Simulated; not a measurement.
# Br2Lu2O2, PBE with spin-orbit coupling: a self-consistent calculation at fixed positions

Program: an electronic-structure code (development build), plane waves with its own PAW datasets. The cell is a crystal's, with a point defect. It was generated, and needn't be a real material.

## Input

Lengths are in Å, energies in eV and positions fractional. Keys for the starting density, mixing and convergence are left out.

```yaml
crystal:
  lattice:
    - [3.756555, 0.041903, -0.038449]
    - [0.041903, 3.874813, 0.052219]
    - [-0.085322, 0.115879, 8.323773]
  atoms:
    - { symbol: Br, position: [0.737286, 0.731658, 0.381029] }
    - { symbol: Lu, position: [0.285324, 0.239807, 0.629118] }
    - { symbol: Lu, position: [0.225607, 0.287618, 0.149107] }
    - { symbol: Br, position: [0.792278, 0.770751, 0.817671] }
    - { symbol: O, position: [0.801211, 0.23537, 0.512217] }
    - { symbol: O, position: [0.218556, 0.767603, 0.512711] }
kpoints:
  mp_grid: { grid: [5, 5, 2], shift: [0.0, 0.0, 0.5] }
magnetization:
  noncollinear: true
  spin_orbit: true
scf:
  occupations: { method: fermi_dirac, width: 0.0102 }
hamiltonian:
  pseudopotentials: { kind: paw_fr }
  xc: pbe
basis:
  ecutwfc: 420
```

## Result

- Free energy: -36201.0334 eV per cell, -6033.5056 eV per atom (its zero depends on the PAW datasets)
- Energy extrapolated to zero smearing: -36201.0330 eV per cell
- Valence electrons: 76
- k-points at the start of the run: 25
- Spin: spinor wavefunctions, with every site's spin moment under 0.01 μB

Electrons near each atom are the smooth valence density's integral over a sphere (radii in Å: Br 1.40, Lu 1.40, O 0.95). The spheres may overlap, only waves up to 11 Å⁻¹ are summed, and the values aren't ionic charges.

| Atom | Electrons |
|---|---|
| Br 1 | 6.14 |
| Lu 2 | 23.25 |
| Lu 3 | 22.59 |
| Br 4 | 6.09 |
| O 5 | 5.72 |
| O 6 | 5.69 |

Long-wave Fourier components of the smooth valence density, as the integral over the cell of the density times exp(-iG·r), in electrons:

| h k l | d, Å | Re | Im |
|---|---|---|---|
| 0 0 1 | 8.320 | -16.0 | 0.47 |
| 0 0 2 | 4.160 | 0.57 | -33.2 |
| 0 1 0 | 3.873 | -2.14 | -30.0 |
| 1 0 0 | 3.755 | 1.97 | -29.9 |
| 0 1 1 | 3.549 | -5.75 | 6.44 |
| 0 1 -1 | 3.474 | -2.00 | -3.90 |
| 1 0 -1 | 3.450 | 4.81 | 4.77 |
| 1 0 1 | 3.396 | 0.35 | -3.05 |
| 0 1 2 | 2.875 | -35.0 | 6.53 |
| 1 0 -2 | 2.817 | 37.2 | 2.86 |
| 0 1 -2 | 2.796 | 37.7 | 1.61 |
| 0 0 3 | 2.773 | -12.1 | 5.19 |
| 1 0 2 | 2.759 | -34.3 | 5.23 |
| 1 1 0 | 2.727 | -28.0 | 3.73 |

This state isn't known to be the ground state.
